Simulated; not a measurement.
# Tl2Fe2O6, r2SCAN: a self-consistent calculation at fixed positions

Program: an electronic-structure code (development build), plane waves with its own PAW datasets. The cell is a known structure type with other elements put in, at an estimated volume. It was generated, and needn't be a real material.

## Input

Lengths are in Å, energies in eV and positions fractional. Keys for the starting density, mixing and convergence are left out.

```yaml
crystal:
  lattice:
    - [5.49730372, 0.0, 0.0]
    - [-2.74865186, 4.76080582, 0.0]
    - [-2.74865186, 1.58693161, 4.5500989]
  atoms:
    - { symbol: Tl, position: [0.0, 0.0, 0.0] }
    - { symbol: Tl, position: [0.5, 0.5, 0.5] }
    - { symbol: Fe, position: [0.2205, 0.7795, 0.6615] }
    - { symbol: Fe, position: [0.7205, 0.2795, 0.1615] }
    - { symbol: O, position: [0.3974, 0.067, 0.8548] }
    - { symbol: O, position: [0.933, 0.4756, 0.8548] }
    - { symbol: O, position: [0.5244, 0.6026, 0.8548] }
    - { symbol: O, position: [0.433, 0.1026, 0.3548] }
    - { symbol: O, position: [0.0244, 0.567, 0.3548] }
    - { symbol: O, position: [0.8974, 0.9756, 0.3548] }
kpoints:
  mp_grid: { grid: [4, 4, 4], shift: [0.0, 0.0, 0.5] }
magnetization:
  spin_polarized: false
scf:
  occupations: { method: fermi_dirac }
  lower_state_search: "off"
hamiltonian:
  pseudopotentials: { kind: paw }
  xc: r2scan
basis:
  ecutwfc: 500
```

## Result

- Free energy: -35292.3265 eV per cell, -3529.2327 eV per atom (its zero depends on the PAW datasets)
- Energy extrapolated to zero smearing: -35292.1429 eV per cell
- Valence electrons: 94
- k-points at the start of the run: 10
- Spin: not polarised

Electrons near each atom are the smooth valence density's integral over a sphere (radii in Å: Tl 1.40, Fe 1.40, O 0.95). The spheres may overlap, only waves up to 11 Å⁻¹ are summed, and the values aren't ionic charges.

| Atom | Electrons |
|---|---|
| Tl 1 | 11.21 |
| Tl 2 | 11.21 |
| Fe 3 | 16.22 |
| Fe 4 | 16.22 |
| O 5 | 5.63 |
| O 6 | 5.63 |
| O 7 | 5.63 |
| O 8 | 5.63 |
| O 9 | 5.63 |
| O 10 | 5.63 |

Long-wave Fourier components of the smooth valence density, as the integral over the cell of the density times exp(-iG·r), in electrons:

| h k l | d, Å | Re | Im |
|---|---|---|---|
| 0 1 1 | 3.905 | -12.3 | -16.0 |
| 1 -1 0 | 3.905 | -12.3 | -16.0 |
| 1 0 -1 | 3.905 | -12.3 | 16.0 |
| 0 1 -1 | 2.774 | 24.3 | -8.47 |
| 1 0 1 | 2.774 | 24.3 | 8.47 |
| 1 -1 -2 | 2.774 | 24.3 | -8.47 |
| 1 1 0 | 2.749 | 24.6 | 0.00 |
| 1 -2 -1 | 2.749 | 24.6 | 0.00 |
| 2 -1 -1 | 2.749 | 24.6 | 0.00 |
| 1 1 1 | 2.353 | 8.61 | -6.60 |
| 1 1 -1 | 2.353 | -8.61 | -6.60 |
| 1 -2 0 | 2.353 | 8.61 | -6.60 |
| 1 -2 -2 | 2.353 | -8.61 | -6.60 |
| 2 -1 0 | 2.353 | -8.61 | 6.60 |

This state isn't known to be the ground state. Spin polarisation was switched off, and a magnetic state may lie much lower.
